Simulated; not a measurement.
# Tl4Hf2Mg6, a composed functional: a self-consistent calculation at fixed positions

Program: an electronic-structure code (development build), plane waves with its own PAW datasets. The cell is a known structure type with other elements put in, at an estimated volume. It was generated, and needn't be a real material.

## Input

Lengths are in Å, energies in eV and positions fractional. Keys for the starting density, mixing and convergence are left out.

```yaml
crystal:
  lattice:
    - [7.614622, 0.0, 0.0]
    - [0.0, 3.624285, 0.0]
    - [-1.283562, 0.0, 9.835856]
  atoms:
    - { symbol: Tl, position: [0.06445, 0.25, 0.65805] }
    - { symbol: Tl, position: [0.93555, 0.75, 0.34195] }
    - { symbol: Tl, position: [0.74973, 0.25, 0.00293] }
    - { symbol: Tl, position: [0.25027, 0.75, 0.99707] }
    - { symbol: Hf, position: [0.4096, 0.25, 0.33423] }
    - { symbol: Hf, position: [0.5904, 0.75, 0.66577] }
    - { symbol: Mg, position: [0.13036, 0.25, 0.19044] }
    - { symbol: Mg, position: [0.86964, 0.75, 0.80956] }
    - { symbol: Mg, position: [0.45271, 0.25, 0.78917] }
    - { symbol: Mg, position: [0.54729, 0.75, 0.21083] }
    - { symbol: Mg, position: [0.69076, 0.25, 0.51355] }
    - { symbol: Mg, position: [0.30924, 0.75, 0.48645] }
kpoints:
  mp_grid: { grid: [3, 5, 2], shift: [0.5, 0.0, 0.0] }
magnetization:
  spin_polarized: false
scf:
  occupations: { method: methfessel_paxton, width: 0.075 }
  lower_state_search: "off"
hamiltonian:
  pseudopotentials: { kind: paw }
  xc: { exchange: r2scan, correlation: pbe }
basis:
  ecutwfc: 500
```

## Result

- Free energy: -88834.0115 eV per cell, -7402.8343 eV per atom (its zero depends on the PAW datasets)
- Energy extrapolated to zero smearing: -88834.0108 eV per cell
- Valence electrons: 164
- k-points at the start of the run: 12
- Spin: not polarised

Electrons near each atom are the smooth valence density's integral over a sphere (radii in Å: Tl 1.40, Hf 1.40, Mg 1.40). The spheres may overlap, only waves up to 11 Å⁻¹ are summed, and the values aren't ionic charges.

| Atom | Electrons |
|---|---|
| Tl 1 | 11.32 |
| Tl 2 | 11.32 |
| Tl 3 | 11.32 |
| Tl 4 | 11.32 |
| Hf 5 | 24.36 |
| Hf 6 | 24.36 |
| Mg 7 | 9.16 |
| Mg 8 | 9.16 |
| Mg 9 | 9.21 |
| Mg 10 | 9.21 |
| Mg 11 | 9.29 |
| Mg 12 | 9.29 |

Long-wave Fourier components of the smooth valence density, as its integral over the cell times exp(-iG·r), in electrons:

| h k l | d, Å | Re | Im |
|---|---|---|---|
| 0 0 1 | 9.836 | -21.6 | 0.00 |
| 1 0 0 | 7.551 | -31.4 | 0.00 |
| 1 0 -1 | 6.403 | 38.4 | 0.00 |
| 1 0 1 | 5.647 | -6.75 | 0.00 |
| 0 0 2 | 4.918 | -20.4 | 0.00 |
| 1 0 -2 | 4.389 | -0.32 | 0.00 |
| 1 0 2 | 3.897 | 20.1 | 0.00 |
| 2 0 0 | 3.775 | 11.8 | 0.00 |
| 2 0 -1 | 3.688 | -36.6 | 0.00 |
| 0 1 1 | 3.401 | -17.7 | 0.00 |
| 0 1 -1 | 3.401 | 17.7 | 0.00 |
| 2 0 1 | 3.381 | 1.82 | 0.00 |
| 0 0 3 | 3.279 | 29.7 | 0.00 |
| 1 1 0 | 3.267 | -11.8 | 0.00 |

This state isn't known to be the ground state.
